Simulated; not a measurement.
# Rh3V, r2SCAN: a self-consistent calculation at fixed positions

Program: an electronic-structure code (development build), plane waves with its own PAW datasets. The cell is a known structure type with other elements put in, at an estimated volume. It was generated, and needn't be a real material.

## Input

Lengths are in Å, energies in eV and positions fractional. Keys for the starting density, mixing and convergence are left out.

```yaml
crystal:
  lattice:
    - [3.7816681, 0.0, 0.0]
    - [0.0, 3.7816681, 0.0]
    - [0.0, 0.0, 3.7816681]
  atoms:
    - { symbol: Rh, position: [0.0, 0.5, 0.5] }
    - { symbol: Rh, position: [0.5, 0.0, 0.5] }
    - { symbol: Rh, position: [0.5, 0.5, 0.0] }
    - { symbol: V, position: [0.0, 0.0, 0.0] }
kpoints:
  mp_grid: { grid: [5, 5, 5], shift: [0.0, 0.0, 0.0] }
magnetization:
  spin_polarized: false
scf:
  occupations: { method: fermi_dirac }
  lower_state_search: "off"
hamiltonian:
  pseudopotentials: { kind: paw }
  xc: r2scan
basis:
  ecutwfc: 500
```

## Result

- Free energy: -22164.5573 eV per cell, -5541.1393 eV per atom (its zero depends on the PAW datasets)
- Energy extrapolated to zero smearing: -22164.5063 eV per cell
- Valence electrons: 64
- k-points at the start of the run: 10
- Spin: not polarised

Electrons near each atom are the smooth valence density's integral over a sphere (radii in Å: Rh 1.40, V 1.40). The spheres may overlap, only waves up to 11 Å⁻¹ are summed, and the values aren't ionic charges.

| Atom | Electrons |
|---|---|
| Rh 1 | 16.54 |
| Rh 2 | 16.54 |
| Rh 3 | 16.54 |
| V 4 | 12.33 |

Long-wave Fourier components of the smooth valence density, as its integral over the cell times exp(-iG·r), in electrons:

| h k l | d, Å | Re | Im |
|---|---|---|---|
| 0 0 1 | 3.782 | -2.99 | 0.00 |
| 0 1 0 | 3.782 | -2.99 | 0.00 |
| 1 0 0 | 3.782 | -2.99 | 0.00 |
| 0 1 1 | 2.674 | -2.07 | 0.00 |
| 0 1 -1 | 2.674 | -2.07 | 0.00 |
| 1 0 1 | 2.674 | -2.07 | 0.00 |
| 1 0 -1 | 2.674 | -2.07 | 0.00 |
| 1 1 0 | 2.674 | -2.07 | 0.00 |
| 1 -1 0 | 2.674 | -2.07 | 0.00 |
| 1 1 1 | 2.183 | 28.8 | 0.00 |
| 1 1 -1 | 2.183 | 28.8 | 0.00 |
| 1 -1 1 | 2.183 | 28.8 | 0.00 |
| 1 -1 -1 | 2.183 | 28.8 | 0.00 |
| 0 0 2 | 1.891 | 23.4 | 0.00 |

This state isn't known to be the ground state.
